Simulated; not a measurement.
# B2O6Li2Cd2, LDA: a self-consistent calculation at fixed positions

Program: an electronic-structure code (development build), plane waves with its own PAW datasets. The cell is strained, with displaced atoms. It was generated, and needn't be a real material.

## Input

Lengths are in Å, energies in eV and positions fractional. Keys for the starting density, mixing and convergence are left out.

```yaml
crystal:
  lattice:
    - [1.943673, 3.980598, 2.59457]
    - [5.98178, 0.00461, -0.00741]
    - [-0.025831, 0.128664, -5.195024]
  atoms:
    - { symbol: B, position: [0.181102, 0.691655, 0.936102] }
    - { symbol: B, position: [0.828292, 0.280174, 0.074664] }
    - { symbol: O, position: [0.364293, 0.835657, 0.842429] }
    - { symbol: O, position: [0.646637, 0.160032, 0.133338] }
    - { symbol: O, position: [0.246598, 0.684924, 0.196624] }
    - { symbol: O, position: [0.731242, 0.289568, 0.777192] }
    - { symbol: Li, position: [0.410708, 0.345895, 0.346506] }
    - { symbol: Li, position: [0.584418, 0.648453, 0.666209] }
    - { symbol: Cd, position: [0.108836, 0.277227, 0.716438] }
    - { symbol: Cd, position: [0.827926, 0.755348, 0.240405] }
    - { symbol: O, position: [0.106375, 0.299408, 0.334638] }
    - { symbol: O, position: [0.973462, 0.682935, 0.718557] }
kpoints:
  mp_grid: { grid: [5, 4, 4], shift: [0.0, 0.5, 0.5] }
magnetization:
  spin_polarized: false
scf:
  occupations: { method: fermi_dirac }
  lower_state_search: "off"
hamiltonian:
  pseudopotentials: { kind: paw }
  xc: lda
basis:
  ecutwfc: 420
```

## Result

- Free energy: -20274.4133 eV per cell, -1689.5344 eV per atom (its zero depends on the PAW datasets)
- Energy extrapolated to zero smearing: -20274.4133 eV per cell
- Valence electrons: 88
- k-points at the start of the run: 40
- Spin: not polarised

Electrons near each atom are the smooth valence density's integral over a sphere (radii in Å: B 1.15, O 0.95, Li 1.40, Cd 1.40). The spheres may overlap, only waves up to 11 Å⁻¹ are summed, and the values aren't ionic charges.

| Atom | Electrons |
|---|---|
| B 1 | 6.61 |
| B 2 | 4.63 |
| O 3 | 5.65 |
| O 4 | 5.73 |
| O 5 | 6.02 |
| O 6 | 5.86 |
| Li 7 | 4.63 |
| Li 8 | 3.81 |
| Cd 9 | 19.04 |
| Cd 10 | 18.90 |
| O 11 | 5.84 |
| O 12 | 6.12 |

Long-wave Fourier components of the smooth valence density, as its integral over the cell times exp(-iG·r), in electrons:

| h k l | d, Å | Re | Im |
|---|---|---|---|
| 0 1 0 | 5.396 | -8.01 | -0.30 |
| 0 0 1 | 4.421 | 3.95 | 1.03 |
| 1 0 -1 | 4.322 | -22.1 | -0.47 |
| 1 1 0 | 4.227 | -16.8 | 0.57 |
| 1 0 0 | 4.042 | 19.4 | 1.59 |
| 0 1 1 | 3.871 | 24.3 | 2.97 |
| 1 1 -1 | 3.861 | -13.2 | 0.92 |
| 0 1 -1 | 3.096 | -13.2 | 8.22 |
| 1 -1 -1 | 3.033 | -4.56 | 5.27 |
| 1 2 0 | 2.894 | -12.6 | -0.77 |
| 1 -1 0 | 2.720 | 2.89 | 5.92 |
| 0 2 0 | 2.698 | -43.5 | 2.74 |
| 1 1 1 | 2.607 | 27.2 | 6.17 |
| 1 0 -2 | 2.598 | -21.5 | 0.64 |

This state isn't known to be the ground state.
